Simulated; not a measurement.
# BeCo, r2SCAN: a self-consistent calculation at fixed positions

Program: an electronic-structure code (development build), plane waves with its own PAW datasets. The cell is a known structure type with other elements put in, at an estimated volume. It was generated, and needn't be a real material.

## Input

Lengths are in Å, energies in eV and positions fractional. Keys for the starting density, mixing and convergence are left out.

```yaml
crystal:
  lattice:
    - [2.710809, 0.0, 0.0]
    - [0.0, 2.710809, 0.0]
    - [0.0, 0.0, 2.710809]
  atoms:
    - { symbol: Be, position: [0.5, 0.5, 0.5] }
    - { symbol: Co, position: [0.0, 0.0, 0.0] }
kpoints:
  mp_grid: { grid: [7, 7, 7], shift: [0.0, 0.0, 0.0] }
magnetization:
  spin_polarized: false
scf:
  occupations: { method: fermi_dirac, width: 0.0536 }
  lower_state_search: "off"
hamiltonian:
  pseudopotentials: { kind: paw }
  xc: r2scan
basis:
  ecutwfc: 500
```

## Result

- Free energy: -5224.9854 eV per cell, -2612.4927 eV per atom (its zero depends on the PAW datasets)
- Energy extrapolated to zero smearing: -5224.9747 eV per cell
- Valence electrons: 19
- k-points at the start of the run: 20
- Spin: not polarised

Electrons near each atom are the smooth valence density's integral over a sphere (radii in Å: Be 1.31, Co 1.39). The spheres may overlap, only waves up to 11 Å⁻¹ are summed, and the values aren't ionic charges.

| Atom | Electrons |
|---|---|
| Be 1 | 2.21 |
| Co 2 | 16.91 |

Long-wave Fourier components of the smooth valence density, as its integral over the cell times exp(-iG·r), in electrons:

| h k l | d, Å | Re | Im |
|---|---|---|---|
| 0 0 1 | 2.711 | 11.5 | 0.00 |
| 0 1 0 | 2.711 | 11.5 | 0.00 |
| 1 0 0 | 2.711 | 11.5 | 0.00 |
| 0 1 1 | 1.917 | 9.18 | 0.00 |
| 0 1 -1 | 1.917 | 9.18 | 0.00 |
| 1 0 1 | 1.917 | 9.18 | 0.00 |
| 1 0 -1 | 1.917 | 9.18 | 0.00 |
| 1 1 0 | 1.917 | 9.18 | 0.00 |
| 1 -1 0 | 1.917 | 9.18 | 0.00 |
| 1 1 1 | 1.565 | 7.56 | 0.00 |
| 1 1 -1 | 1.565 | 7.56 | 0.00 |
| 1 -1 1 | 1.565 | 7.56 | 0.00 |
| 1 -1 -1 | 1.565 | 7.56 | 0.00 |
| 0 0 2 | 1.355 | 6.11 | 0.00 |

This state isn't known to be the ground state.
